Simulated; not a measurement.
# Ru2O2Hg, a composed functional: a self-consistent calculation at fixed positions

Program: an electronic-structure code (development build), plane waves with its own PAW datasets. The cell is a known structure type with other elements put in, then strained and with its atoms displaced. It was generated, and needn't be a real material.

## Input

Lengths are in Å, energies in eV and positions fractional. Keys for the starting density, mixing and convergence are left out.

```yaml
crystal:
  lattice:
    - [0.080771, 3.146871, -0.064894]
    - [3.270796, 0.080771, -0.027797]
    - [1.729945, 1.740263, -6.257275]
  atoms:
    - { symbol: Ru, position: [0.326539, 0.319374, 0.34989] }
    - { symbol: Ru, position: [0.682025, 0.676561, 0.642767] }
    - { symbol: O, position: [0.140266, 0.14097, 0.706606] }
    - { symbol: O, position: [0.86171, 0.853093, 0.295769] }
    - { symbol: Hg, position: [0.998454, 0.995907, 0.003337] }
kpoints:
  mp_grid: { grid: [6, 6, 3], shift: [0.0, 0.0, 0.5] }
magnetization:
  spin_polarized: false
scf:
  occupations: { method: fermi_dirac, width: 0.0446 }
  lower_state_search: "off"
hamiltonian:
  pseudopotentials: { kind: paw }
  xc:
    exchange: { pbe: { weight: 1.0, kappa: 1.018, mu: 0.1201 } }
    correlation: lda
basis:
  ecutwfc: 420
```

## Result

- Free energy: -26577.6277 eV per cell, -5315.5255 eV per atom (its zero depends on the PAW datasets)
- Energy extrapolated to zero smearing: -26577.6012 eV per cell
- Valence electrons: 64
- k-points at the start of the run: 56
- Spin: not polarised

Electrons near each atom are the smooth valence density's integral over a sphere (radii in Å: Ru 1.40, O 0.95, Hg 1.40). The spheres may overlap, only waves up to 11 Å⁻¹ are summed, and the values aren't ionic charges.

| Atom | Electrons |
|---|---|
| Ru 1 | 15.04 |
| Ru 2 | 15.03 |
| O 3 | 5.77 |
| O 4 | 5.81 |
| Hg 5 | 19.45 |

Long-wave Fourier components of the smooth valence density, as its integral over the cell times exp(-iG·r), in electrons:

| h k l | d, Å | Re | Im |
|---|---|---|---|
| 0 0 1 | 6.206 | -2.45 | -0.74 |
| 0 1 1 | 3.172 | 9.01 | -0.20 |
| 0 1 0 | 3.148 | 9.69 | 0.31 |
| 0 0 2 | 3.103 | 0.07 | -0.69 |
| 1 0 1 | 3.076 | 8.74 | -0.16 |
| 1 0 0 | 3.017 | 9.57 | 0.30 |
| 0 1 2 | 2.584 | 19.8 | 0.78 |
| 1 0 2 | 2.552 | 19.5 | 0.13 |
| 0 1 -1 | 2.545 | 19.5 | 0.14 |
| 1 0 -1 | 2.455 | 18.7 | -0.47 |
| 1 1 1 | 2.323 | 31.2 | 0.31 |
| 1 -1 0 | 2.210 | 29.4 | -0.86 |
| 1 1 2 | 2.206 | -1.36 | -0.32 |
| 1 1 0 | 2.147 | -0.76 | 0.42 |

This state isn't known to be the ground state.
